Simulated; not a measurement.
# Co2LuSi2, PBE: a self-consistent calculation at fixed positions

Program: an electronic-structure code (development build), plane waves with its own PAW datasets. The cell is a known structure type with other elements put in, at an estimated volume. It was generated, and needn't be a real material.

## Input

Lengths are in Å, energies in eV and positions fractional. Keys for the starting density, mixing and convergence are left out.

```yaml
crystal:
  lattice:
    - [0.0, 4.032454, 0.0]
    - [4.032454, 0.0, 0.0]
    - [2.016227, 2.016227, -4.685328]
  atoms:
    - { symbol: Co, position: [0.75, 0.25, 0.5] }
    - { symbol: Co, position: [0.25, 0.75, 0.5] }
    - { symbol: Lu, position: [0.0, 0.0, 0.0] }
    - { symbol: Si, position: [0.375, 0.375, 0.25] }
    - { symbol: Si, position: [0.625, 0.625, 0.75] }
kpoints:
  mp_grid: { grid: [5, 5, 4], shift: [0.5, 0.5, 0.0] }
magnetization:
  spin_polarized: false
scf:
  occupations: { method: fermi_dirac }
  lower_state_search: "off"
hamiltonian:
  pseudopotentials: { kind: paw }
  xc: pbe
basis:
  ecutwfc: 420
```

## Result

- Free energy: -26260.1158 eV per cell, -5252.0232 eV per atom (its zero depends on the PAW datasets)
- Energy extrapolated to zero smearing: -26260.0533 eV per cell
- Valence electrons: 67
- k-points at the start of the run: 33
- Spin: not polarised

Electrons near each atom are the smooth valence density's integral over a sphere (radii in Å: Co 1.39, Lu 1.40, Si 1.40). The spheres may overlap, only waves up to 11 Å⁻¹ are summed, and the values aren't ionic charges.

| Atom | Electrons |
|---|---|
| Co 1 | 16.91 |
| Co 2 | 16.91 |
| Lu 3 | 22.83 |
| Si 4 | 3.75 |
| Si 5 | 3.75 |

Long-wave Fourier components of the smooth valence density, as its integral over the cell times exp(-iG·r), in electrons:

| h k l | d, Å | Re | Im |
|---|---|---|---|
| 0 0 1 | 4.685 | -8.91 | 0.00 |
| 0 1 0 | 3.704 | 16.6 | 0.00 |
| 0 1 1 | 3.704 | 16.6 | 0.00 |
| 1 0 0 | 3.704 | 16.6 | 0.00 |
| 1 0 1 | 3.704 | 16.6 | 0.00 |
| 1 1 1 | 2.851 | -6.12 | 0.00 |
| 1 -1 0 | 2.851 | -6.12 | 0.00 |
| 0 1 2 | 2.469 | 15.8 | 0.00 |
| 0 1 -1 | 2.469 | 15.8 | 0.00 |
| 1 0 2 | 2.469 | 15.8 | 0.00 |
| 1 0 -1 | 2.469 | 15.8 | 0.00 |
| 1 1 0 | 2.436 | 37.1 | 0.00 |
| 1 1 2 | 2.436 | 37.1 | 0.00 |
| 1 -1 1 | 2.436 | 37.1 | 0.00 |

This state isn't known to be the ground state.
